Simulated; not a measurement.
# Y3GeBr3, r2SCAN: a self-consistent calculation at fixed positions

Program: an electronic-structure code (development build), plane waves with its own PAW datasets. The cell is a known structure type with other elements put in, then strained and with its atoms displaced. It was generated, and needn't be a real material.

## Input

Lengths are in Å, energies in eV and positions fractional. Keys for the starting density, mixing and convergence are left out.

```yaml
crystal:
  lattice:
    - [5.888928, -0.00517, 0.001702]
    - [-0.00517, 5.892918, 0.005007]
    - [0.001702, 0.005007, 5.90208]
  atoms:
    - { symbol: "Y", position: [0.515047, 0.499779, 0.969856] }
    - { symbol: "Y", position: [0.99703, 0.473013, 0.505174] }
    - { symbol: "Y", position: [0.491647, 0.978644, 0.488828] }
    - { symbol: Ge, position: [0.525449, 0.571638, 0.514004] }
    - { symbol: Br, position: [0.506793, 0.983447, 0.014858] }
    - { symbol: Br, position: [0.0013, 0.490385, 0.017581] }
    - { symbol: Br, position: [0.006085, 0.965235, 0.500521] }
kpoints:
  mp_grid: { grid: [3, 3, 3], shift: [0.0, 0.0, 0.0] }
magnetization:
  spin_polarized: false
scf:
  occupations: { method: fermi_dirac }
  lower_state_search: "off"
hamiltonian:
  pseudopotentials: { kind: paw }
  xc: r2scan
basis:
  ecutwfc: 500
```

## Result

- Free energy: -24269.8111 eV per cell, -3467.1159 eV per atom (its zero depends on the PAW datasets)
- Energy extrapolated to zero smearing: -24269.7538 eV per cell
- Valence electrons: 68
- k-points at the start of the run: 14
- Spin: not polarised

Electrons near each atom are the smooth valence density's integral over a sphere (radii in Å: Y 1.40, Ge 1.40, Br 1.40). The spheres may overlap, only waves up to 11 Å⁻¹ are summed, and the values aren't ionic charges.

| Atom | Electrons |
|---|---|
| Y 1 | 8.83 |
| Y 2 | 8.81 |
| Y 3 | 8.97 |
| Ge 4 | 13.28 |
| Br 5 | 6.19 |
| Br 6 | 6.18 |
| Br 7 | 6.19 |

Long-wave Fourier components of the smooth valence density, as its integral over the cell times exp(-iG·r), in electrons:

| h k l | d, Å | Re | Im |
|---|---|---|---|
| 0 0 1 | 5.902 | -16.0 | 1.32 |
| 0 1 0 | 5.893 | -14.7 | 6.68 |
| 1 0 0 | 5.889 | -15.6 | 2.53 |
| 0 1 1 | 4.174 | -1.13 | -8.42 |
| 1 0 1 | 4.170 | -0.14 | -2.27 |
| 1 -1 0 | 4.169 | -0.35 | 4.05 |
| 1 0 -1 | 4.168 | 0.46 | 1.09 |
| 0 1 -1 | 4.167 | -0.54 | -2.58 |
| 1 1 0 | 4.162 | -1.75 | -9.63 |
| 1 -1 -1 | 3.406 | -2.64 | -6.28 |
| 1 -1 1 | 3.404 | -2.78 | -0.26 |
| 1 1 1 | 3.404 | -0.93 | 9.49 |
| 1 1 -1 | 3.399 | -2.03 | 3.77 |
| 0 0 2 | 2.951 | 32.6 | -0.63 |

This state isn't known to be the ground state.
